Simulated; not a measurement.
# TbCsF2, r2SCANh: a self-consistent calculation at fixed positions

Program: an electronic-structure code (development build), plane waves with its own PAW datasets. The cell is a known structure type with other elements put in, at an estimated volume. It was generated, and needn't be a real material.

## Input

Lengths are in Å, energies in eV and positions fractional. Keys for the starting density, mixing and convergence are left out.

```yaml
crystal:
  lattice:
    - [4.720255, 0.0, 0.0]
    - [1.562448, 4.454163, 0.0]
    - [1.562448, 1.107702, 4.31423]
  atoms:
    - { symbol: Tb, position: [0.5, 0.5, 0.5] }
    - { symbol: Cs, position: [0.0, 0.0, 0.0] }
    - { symbol: F, position: [0.2913, 0.2913, 0.2913] }
    - { symbol: F, position: [0.7087, 0.7087, 0.7087] }
kpoints:
  mp_grid: { grid: [3, 3, 3], shift: [0, 0, 0] }
magnetization:
  spin_polarized: false
scf:
  occupations: { method: fermi_dirac }
hamiltonian:
  pseudopotentials: { kind: paw }
  xc: r2scanh
basis:
  ecutwfc: 500
```

## Result

The hybrid ran on the mesh above. Its free energy and density were then corrected to a 4×4×4 mesh, by adding the change that an r2SCAN run showed between the two meshes.

- Free energy: -17257.3048 eV per cell, -4314.3262 eV per atom (its zero depends on the PAW datasets)
- Valence electrons: 42
- Spin: not polarised

Electrons near each atom are the smooth valence density's integral over a sphere (radii in Å: Tb 1.40, Cs 1.40, F 0.96). The spheres may overlap, only waves up to 11 Å⁻¹ are summed, and the values aren't ionic charges.

| Atom | Electrons |
|---|---|
| Tb 1 | 16.85 |
| Cs 2 | 6.73 |
| F 3 | 6.73 |
| F 4 | 6.73 |

Long-wave Fourier components of the smooth valence density, as its integral over the cell times exp(-iG·r), in electrons:

| h k l | d, Å | Re | Im |
|---|---|---|---|
| 1 0 0 | 4.314 | -12.6 | 0.00 |
| 0 0 1 | 4.314 | -12.6 | 0.00 |
| 0 1 0 | 4.314 | -12.6 | 0.00 |
| 1 0 1 | 3.519 | 6.52 | 0.00 |
| 1 1 0 | 3.519 | 6.50 | 0.00 |
| 0 1 1 | 3.519 | 6.50 | 0.00 |
| 1 1 1 | 3.513 | -0.74 | 0.00 |
| 1 0 -1 | 2.730 | 23.7 | 0.00 |
| 1 -1 0 | 2.730 | 23.7 | 0.00 |
| 0 1 -1 | 2.730 | 23.7 | 0.00 |
| 1 1 -1 | 2.307 | -10.3 | 0.00 |
| 1 -1 1 | 2.307 | -10.3 | 0.00 |
| 1 -1 -1 | 2.307 | -10.3 | 0.00 |
| 2 1 1 | 2.302 | 15.2 | 0.00 |

A later search on this cell and these settings reached a state 15 meV per atom lower, so the state above isn't the ground state.
